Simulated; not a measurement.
# LaSi2, PBE: a self-consistent calculation at fixed positions

Program: an electronic-structure code (development build), plane waves with its own PAW datasets. The cell is a known structure type with other elements put in, then strained and with its atoms displaced. It was generated, and needn't be a real material.

## Input

Lengths are in Å, energies in eV and positions fractional. Keys for the starting density, mixing and convergence are left out.

```yaml
crystal:
  lattice:
    - [3.927245, 0.026495, 0.029984]
    - [-1.940677, 3.247844, -0.030037]
    - [0.032411, -0.018778, 4.150829]
  atoms:
    - { symbol: La, position: [0.031187, 0.975464, 0.007796] }
    - { symbol: Si, position: [0.32864, 0.687322, 0.536762] }
    - { symbol: Si, position: [0.696102, 0.346886, 0.498153] }
kpoints:
  mp_grid: { grid: [5, 6, 4], shift: [0.0, 0.5, 0.5] }
magnetization:
  spin_polarized: false
scf:
  occupations: { method: fermi_dirac }
  lower_state_search: "off"
hamiltonian:
  pseudopotentials: { kind: paw }
  xc: pbe
basis:
  ecutwfc: 420
```

## Result

- Free energy: -7522.4747 eV per cell, -2507.4916 eV per atom (its zero depends on the PAW datasets)
- Energy extrapolated to zero smearing: -7522.4495 eV per cell
- Valence electrons: 19
- k-points at the start of the run: 60
- Spin: not polarised

Electrons near each atom are the smooth valence density's integral over a sphere (radii in Å: La 1.40, Si 1.40). The spheres may overlap, only waves up to 11 Å⁻¹ are summed, and the values aren't ionic charges.

| Atom | Electrons |
|---|---|
| La 1 | 8.49 |
| Si 2 | 4.05 |
| Si 3 | 4.03 |

Long-wave Fourier components of the smooth valence density, as its integral over the cell times exp(-iG·r), in electrons:

| h k l | d, Å | Re | Im |
|---|---|---|---|
| 0 0 1 | 4.150 | 2.16 | 0.15 |
| 1 0 0 | 3.385 | 3.60 | -0.87 |
| 1 -1 0 | 3.344 | 2.68 | -1.73 |
| 0 1 0 | 3.261 | 3.23 | 0.87 |
| 1 0 1 | 2.634 | 3.72 | -0.88 |
| 1 -1 1 | 2.627 | 3.59 | -1.25 |
| 1 0 -1 | 2.612 | 3.36 | -0.43 |
| 1 -1 -1 | 2.581 | 3.77 | -0.72 |
| 0 1 -1 | 2.576 | 3.66 | 0.59 |
| 0 1 1 | 2.553 | 3.29 | 0.19 |
| 0 0 2 | 2.075 | 1.70 | -0.20 |
| 2 -1 0 | 1.963 | 1.12 | -0.66 |
| 1 1 0 | 1.913 | 1.04 | -0.03 |
| 1 -2 0 | 1.891 | 0.82 | -0.53 |

This state isn't known to be the ground state.
